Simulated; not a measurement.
# O3Ni2Sr, r2SCAN +U: a self-consistent calculation at fixed positions

Program: an electronic-structure code (development build), plane waves with its own PAW datasets. The cell is a known structure type with other elements put in, then strained and with its atoms displaced. It was generated, and needn't be a real material.

## Input

Lengths are in Å, energies in eV and positions fractional. Keys for the starting density, mixing and convergence are left out.

```yaml
crystal:
  lattice:
    - [3.892387, -0.0136, 0.000998]
    - [1.966194, -5.727008, 0.003622]
    - [-0.000887, 0.001886, -3.450856]
  atoms:
    - { symbol: O, position: [0.510105, 0.996356, 0.004522] }
    - { symbol: Ni, position: [0.331924, 0.328715, 0.991948], spin: 2.0 }
    - { symbol: Ni, position: [0.67224, 0.667492, 0.996525], spin: -2.0 }
    - { symbol: O, position: [0.165126, 0.662305, 0.009975] }
    - { symbol: O, position: [0.822619, 0.337876, 0.990588] }
    - { symbol: Sr, position: [0.003738, 0.006222, 0.488558] }
kpoints:
  mp_grid: { grid: [5, 3, 5], shift: [0.0, 0.5, 0.0] }
magnetization:
  spin_polarized: true
scf:
  occupations: { method: fermi_dirac }
hamiltonian:
  pseudopotentials: { kind: paw }
  xc: r2scan
  hubbard:
    projectors: all-electron-ortho-atomic
    sites:
      - { species: Ni, l: d, u_eff: 5.19 }
      - { species: O, l: p, u_eff: 0.0 }
    v: [{ species: [Ni, O], l: [d, p], v: 0.21, r_cut: 2.258 }]
basis:
  ecutwfc: 500
```

## Result

- Free energy: -16950.9192 eV per cell, -2825.1532 eV per atom (its zero depends on the PAW datasets)
- Energy extrapolated to zero smearing: -16950.9192 eV per cell
- Valence electrons: 64
- k-points at the start of the run: 38
- Spin: collinear
- Total spin moment of the cell: about 0.0 μB

Electrons near each atom are the smooth valence density's integral over a sphere (radii in Å: O 0.95, Ni 1.38, Sr 1.40). The spheres may overlap, only waves up to 11 Å⁻¹ are summed, and the values aren't ionic charges. The spin moments are the program's own, from other spheres that don't overlap.

| Atom | Electrons | Spin moment, μB |
|---|---|---|
| O 1 | 5.80 | 0.00 |
| Ni 2 | 18.00 | 1.66 |
| Ni 3 | 18.06 | -1.66 |
| O 4 | 5.79 | 0.01 |
| O 5 | 5.80 | -0.01 |
| Sr 6 | 8.15 | 0.00 |

Long-wave Fourier components of the smooth valence density, as its integral over the cell times exp(-iG·r), in electrons:

| h k l | d, Å | Re | Im |
|---|---|---|---|
| 0 1 0 | 5.720 | -8.39 | -0.34 |
| 1 1 0 | 3.693 | -9.68 | 0.06 |
| 1 0 0 | 3.677 | -8.40 | 0.55 |
| 0 0 1 | 3.451 | 37.9 | 0.48 |
| 0 1 -1 | 2.956 | -18.4 | 1.05 |
| 0 1 1 | 2.953 | -16.8 | -0.78 |
| 0 2 0 | 2.860 | -9.03 | -0.48 |
| 1 2 0 | 2.733 | 16.8 | -0.40 |
| 1 -1 0 | 2.715 | 16.9 | -0.54 |
| 1 1 -1 | 2.522 | -16.9 | 1.15 |
| 1 1 1 | 2.520 | -16.6 | -0.07 |
| 1 0 -1 | 2.517 | -15.5 | 1.25 |
| 1 0 1 | 2.516 | -15.8 | 0.05 |
| 0 2 -1 | 2.203 | -13.9 | 0.84 |

This state isn't known to be the ground state.
